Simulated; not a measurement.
# CuC2N2S2, PBE: a self-consistent calculation at fixed positions

Program: an electronic-structure code (development build), plane waves with its own PAW datasets. The cell is disordered. It was generated, and needn't be a real material.

## Input

Lengths are in Å, energies in eV and positions fractional. Keys for the starting density, mixing and convergence are left out.

```yaml
crystal:
  lattice:
    - [4.456406, -0.46295, -0.020866]
    - [0.911412, 5.072157, -0.565478]
    - [0.712912, -0.787504, 5.361983]
  atoms:
    - { symbol: Cu, position: [0.246332, 0.909433, 0.308264] }
    - { symbol: C, position: [0.119814, 0.315436, 0.031613] }
    - { symbol: C, position: [0.329615, 0.617226, 0.806738] }
    - { symbol: "N", position: [0.638522, 0.463441, 0.260926] }
    - { symbol: "N", position: [0.690523, 0.947108, 0.563593] }
    - { symbol: S, position: [0.876765, 0.40131, 0.641456] }
    - { symbol: S, position: [0.815326, 0.907945, 0.966856] }
kpoints:
  mp_grid: { grid: [4, 4, 4], shift: [0.0, 0.0, 0.5] }
magnetization:
  spin_polarized: false
scf:
  occupations: { method: fermi_dirac }
  lower_state_search: "off"
hamiltonian:
  pseudopotentials: { kind: paw }
  xc: pbe
basis:
  ecutwfc: 420
```

## Result

- Free energy: -9676.7836 eV per cell, -1382.3977 eV per atom (its zero depends on the PAW datasets)
- Energy extrapolated to zero smearing: -9676.6866 eV per cell
- Valence electrons: 49
- k-points at the start of the run: 32
- Spin: not polarised

Electrons near each atom are the smooth valence density's integral over a sphere (radii in Å: Cu 1.40, C 1.06, N 1.02, S 1.32). The spheres may overlap, only waves up to 11 Å⁻¹ are summed, and the values aren't ionic charges.

| Atom | Electrons |
|---|---|
| Cu 1 | 17.82 |
| C 2 | 2.92 |
| C 3 | 2.94 |
| N 4 | 4.12 |
| N 5 | 4.17 |
| S 6 | 4.79 |
| S 7 | 4.80 |

Long-wave Fourier components of the smooth valence density, as the integral over the cell of the density times exp(-iG·r), in electrons:

| h k l | d, Å | Re | Im |
|---|---|---|---|
| 0 0 1 | 5.256 | -4.60 | -11.9 |
| 0 1 0 | 5.021 | 10.7 | 8.62 |
| 1 0 0 | 4.410 | 1.35 | -7.78 |
| 0 1 -1 | 4.160 | -10.7 | 8.08 |
| 1 0 1 | 3.683 | -11.2 | 3.25 |
| 1 1 0 | 3.510 | 8.12 | -12.3 |
| 0 1 1 | 3.263 | 0.38 | -12.7 |
| 1 -1 0 | 3.147 | -6.44 | -7.02 |
| 1 0 -1 | 3.138 | 15.0 | -0.41 |
| 1 -1 1 | 3.083 | -10.4 | 9.36 |
| 1 1 -1 | 2.972 | 11.0 | 14.4 |
| 1 1 1 | 2.869 | -15.6 | -3.71 |
| 0 0 2 | 2.628 | -9.27 | 6.83 |
| 0 1 -2 | 2.597 | 5.00 | -12.1 |

This state isn't known to be the ground state.
